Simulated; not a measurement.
# Br4Mo2, a composed functional: a self-consistent calculation at fixed positions

Program: an electronic-structure code (development build), plane waves with its own PAW datasets. The cell is a known structure type with other elements put in, at an estimated volume. It was generated, and needn't be a real material.

## Input

Lengths are in Å, energies in eV and positions fractional. Keys for the starting density, mixing and convergence are left out.

```yaml
crystal:
  lattice:
    - [0.0, 0.0, 5.641087]
    - [5.703682, 0.0, 0.0]
    - [2.851841, 5.291959, -2.820544]
  atoms:
    - { symbol: Br, position: [0.11171, 0.09529, 0.22342] }
    - { symbol: Br, position: [0.88829, 0.90471, 0.77658] }
    - { symbol: Br, position: [0.38829, 0.31871, 0.77658] }
    - { symbol: Br, position: [0.61171, 0.68129, 0.22342] }
    - { symbol: Mo, position: [0.25, 0.0, 0.0] }
    - { symbol: Mo, position: [0.75, 0.0, 0.0] }
kpoints:
  mp_grid: { grid: [4, 4, 4], shift: [0.0, 0.0, 0.0] }
magnetization:
  spin_polarized: false
scf:
  occupations: { method: fermi_dirac }
  lower_state_search: "off"
hamiltonian:
  pseudopotentials: { kind: paw }
  xc: { exchange: rpw86, correlation: lyp }
basis:
  ecutwfc: 420
```

## Result

- Free energy: -21252.8922 eV per cell, -3542.1487 eV per atom (its zero depends on the PAW datasets)
- Energy extrapolated to zero smearing: -21252.7812 eV per cell
- Valence electrons: 56
- k-points at the start of the run: 18
- Spin: not polarised

Electrons near each atom are the smooth valence density's integral over a sphere (radii in Å: Br 1.40, Mo 1.40). The spheres may overlap, only waves up to 11 Å⁻¹ are summed, and the values aren't ionic charges.

| Atom | Electrons |
|---|---|
| Br 1 | 6.72 |
| Br 2 | 6.72 |
| Br 3 | 6.72 |
| Br 4 | 6.72 |
| Mo 5 | 13.82 |
| Mo 6 | 13.82 |

Long-wave Fourier components of the smooth valence density, as its integral over the cell times exp(-iG·r), in electrons:

| h k l | d, Å | Re | Im |
|---|---|---|---|
| 0 0 1 | 5.292 | 26.1 | 0.00 |
| 0 1 0 | 5.021 | 26.3 | 0.00 |
| 0 1 1 | 5.021 | 26.3 | 0.00 |
| 1 1 1 | 3.196 | -12.0 | 0.00 |
| 1 1 -1 | 3.196 | 12.0 | 0.00 |
| 1 -1 0 | 3.196 | 12.0 | 0.00 |
| 1 -1 -2 | 3.196 | -12.0 | 0.00 |
| 0 1 2 | 3.000 | 14.1 | 0.00 |
| 0 1 -1 | 3.000 | 14.1 | 0.00 |
| 0 2 1 | 2.852 | 6.09 | 0.00 |
| 2 0 -1 | 2.821 | -4.64 | 0.00 |
| 0 0 2 | 2.646 | 5.45 | 0.00 |
| 0 2 0 | 2.510 | 11.7 | 0.00 |
| 0 2 2 | 2.510 | 11.7 | 0.00 |

This state isn't known to be the ground state.
